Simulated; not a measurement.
# Pt12Hf4, PBEsol: a self-consistent calculation at fixed positions

Program: an electronic-structure code (development build), plane waves with its own PAW datasets. The cell matches entry 1523507 of the Crystallography Open Database, at 0.998 times its volume per atom.

## Input

Lengths are in Å, energies in eV and positions fractional. Keys for the starting density, mixing and convergence are left out.

```yaml
crystal:
  lattice:
    - [5.631583, 0.0, 0.0]
    - [-2.815792, 4.877095, 0.0]
    - [0.0, 0.0, 9.200784]
  atoms:
    - { symbol: Pt, position: [0.5, 0.0, 0.0] }
    - { symbol: Pt, position: [0.5, 0.5, 0.5] }
    - { symbol: Pt, position: [0.0, 0.5, 0.0] }
    - { symbol: Pt, position: [0.5, 0.0, 0.5] }
    - { symbol: Pt, position: [0.5, 0.5, 0.0] }
    - { symbol: Pt, position: [0.0, 0.5, 0.5] }
    - { symbol: Hf, position: [0.3333, 0.6667, 0.25] }
    - { symbol: Hf, position: [0.6666, 0.3333, 0.75] }
    - { symbol: Hf, position: [0.0, 0.0, 0.0] }
    - { symbol: Hf, position: [0.0, 0.0, 0.5] }
    - { symbol: Pt, position: [0.833, 0.666, 0.25] }
    - { symbol: Pt, position: [0.167, 0.833, 0.75] }
    - { symbol: Pt, position: [0.334, 0.167, 0.25] }
    - { symbol: Pt, position: [0.167, 0.334, 0.75] }
    - { symbol: Pt, position: [0.833, 0.167, 0.25] }
    - { symbol: Pt, position: [0.666, 0.833, 0.75] }
kpoints:
  mp_grid: { grid: [4, 4, 2], shift: [0.0, 0.0, 0.5] }
magnetization:
  spin_polarized: false
scf:
  occupations: { method: fermi_dirac }
  lower_state_search: "off"
hamiltonian:
  pseudopotentials: { kind: paw }
  xc: pbesol
basis:
  ecutwfc: 420
```

## Result

- Free energy: -211015.5063 eV per cell, -13188.4691 eV per atom (its zero depends on the PAW datasets)
- Energy extrapolated to zero smearing: -211015.4605 eV per cell
- Valence electrons: 320
- k-points at the start of the run: 7
- Spin: not polarised

Electrons near each atom are the smooth valence density's integral over a sphere (radii in Å: Pt 1.40, Hf 1.40). The spheres may overlap, only waves up to 11 Å⁻¹ are summed, and the values aren't ionic charges.

| Atom | Electrons |
|---|---|
| Pt 1 | 17.18 |
| Pt 2 | 17.18 |
| Pt 3 | 17.18 |
| Pt 4 | 17.18 |
| Pt 5 | 17.18 |
| Pt 6 | 17.18 |
| Hf 7 | 24.14 |
| Hf 8 | 24.14 |
| Hf 9 | 24.15 |
| Hf 10 | 24.15 |
| Pt 11 | 17.17 |
| Pt 12 | 17.17 |
| Pt 13 | 17.17 |
| Pt 14 | 17.17 |
| Pt 15 | 17.17 |
| Pt 16 | 17.17 |

Long-wave Fourier components of the smooth valence density, as its integral over the cell times exp(-iG·r), in electrons:

| h k l | d, Å | Re | Im |
|---|---|---|---|
| 0 1 0 | 4.877 | 7.02 | 0.00 |
| 1 -1 0 | 4.877 | 7.01 | -0.01 |
| 1 0 0 | 4.877 | 7.01 | -0.01 |
| 0 1 1 | 4.309 | 12.0 | 0.00 |
| 0 1 -1 | 4.309 | -12.0 | 0.00 |
| 1 0 1 | 4.309 | -12.0 | -0.01 |
| 1 0 -1 | 4.309 | 12.0 | 0.01 |
| 1 -1 1 | 4.309 | 12.0 | 0.01 |
| 1 -1 -1 | 4.309 | -12.0 | -0.01 |
| 0 1 2 | 3.346 | 20.1 | 0.00 |
| 0 1 -2 | 3.346 | 20.1 | 0.00 |
| 1 -1 2 | 3.346 | 20.1 | 0.01 |
| 1 -1 -2 | 3.346 | 20.1 | 0.01 |
| 1 0 2 | 3.346 | 20.1 | 0.01 |

This state isn't known to be the ground state.
